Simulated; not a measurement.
# Pd2Eu2Tl4, PBE: a self-consistent calculation at fixed positions

Program: an electronic-structure code (development build), plane waves with its own PAW datasets. The cell matches entry 7221480 of the Crystallography Open Database, at 1.040 times its volume per atom.

## Input

Lengths are in Å, energies in eV and positions fractional. Keys for the starting density, mixing and convergence are left out.

```yaml
crystal:
  lattice:
    - [2.26677023, 5.46874023, 0.0]
    - [2.26677023, -5.46874023, 0.0]
    - [0.0, 0.0, -8.23978883]
  atoms:
    - { symbol: Pd, position: [0.28306, 0.71694, 0.75] }
    - { symbol: Pd, position: [0.71694, 0.28306, 0.25] }
    - { symbol: Eu, position: [0.56698, 0.43302, 0.75] }
    - { symbol: Eu, position: [0.43302, 0.56698, 0.25] }
    - { symbol: Tl, position: [0.14403, 0.85597, 0.44878] }
    - { symbol: Tl, position: [0.85597, 0.14403, 0.94878] }
    - { symbol: Tl, position: [0.85597, 0.14403, 0.55122] }
    - { symbol: Tl, position: [0.14403, 0.85597, 0.05122] }
kpoints:
  mp_grid: { grid: [4, 4, 3], shift: [0.5, 0.5, 0.5] }
magnetization:
  spin_polarized: true
scf:
  occupations: { method: fermi_dirac }
hamiltonian:
  pseudopotentials: { kind: paw }
  xc: pbe
basis:
  ecutwfc: 420
```

## Result

- Free energy: -77258.7991 eV per cell, -9657.3499 eV per atom (its zero depends on the PAW datasets)
- Energy extrapolated to zero smearing: -77258.6783 eV per cell
- Valence electrons: 122
- k-points at the start of the run: 12
- Spin: collinear
- Total spin moment of the cell: about 13.9 μB

Electrons near each atom are the smooth valence density's integral over a sphere (radii in Å: Pd 1.40, Eu 1.40, Tl 1.40). The spheres may overlap, only waves up to 11 Å⁻¹ are summed, and the values aren't ionic charges. The spin moments are the program's own, from other spheres that don't overlap.

| Atom | Electrons | Spin moment, μB |
|---|---|---|
| Pd 1 | 17.26 | -0.02 |
| Pd 2 | 17.26 | -0.02 |
| Eu 3 | 14.76 | 6.76 |
| Eu 4 | 14.76 | 6.76 |
| Tl 5 | 11.35 | 0.00 |
| Tl 6 | 11.35 | 0.00 |
| Tl 7 | 11.35 | 0.00 |
| Tl 8 | 11.35 | 0.00 |

Long-wave Fourier components of the smooth valence density, as its integral over the cell times exp(-iG·r), in electrons:

| h k l | d, Å | Re | Im |
|---|---|---|---|
| 1 -1 0 | 5.469 | -20.3 | 0.00 |
| 1 -1 1 | 4.556 | -4.73 | 0.00 |
| 1 -1 -1 | 4.556 | 4.73 | 0.00 |
| 0 1 0 | 4.188 | -5.53 | 0.00 |
| 1 0 0 | 4.188 | -5.53 | 0.00 |
| 0 0 2 | 4.120 | -23.7 | 0.00 |
| 0 1 1 | 3.733 | -8.73 | 0.00 |
| 0 1 -1 | 3.733 | 8.73 | 0.00 |
| 1 0 1 | 3.733 | 8.73 | 0.00 |
| 1 0 -1 | 3.733 | -8.73 | 0.00 |
| 1 -1 2 | 3.291 | 3.25 | 0.00 |
| 1 -1 -2 | 3.291 | 3.25 | 0.00 |
| 0 1 2 | 2.937 | 35.5 | 0.00 |
| 0 1 -2 | 2.937 | 35.5 | 0.00 |

This state isn't known to be the ground state.
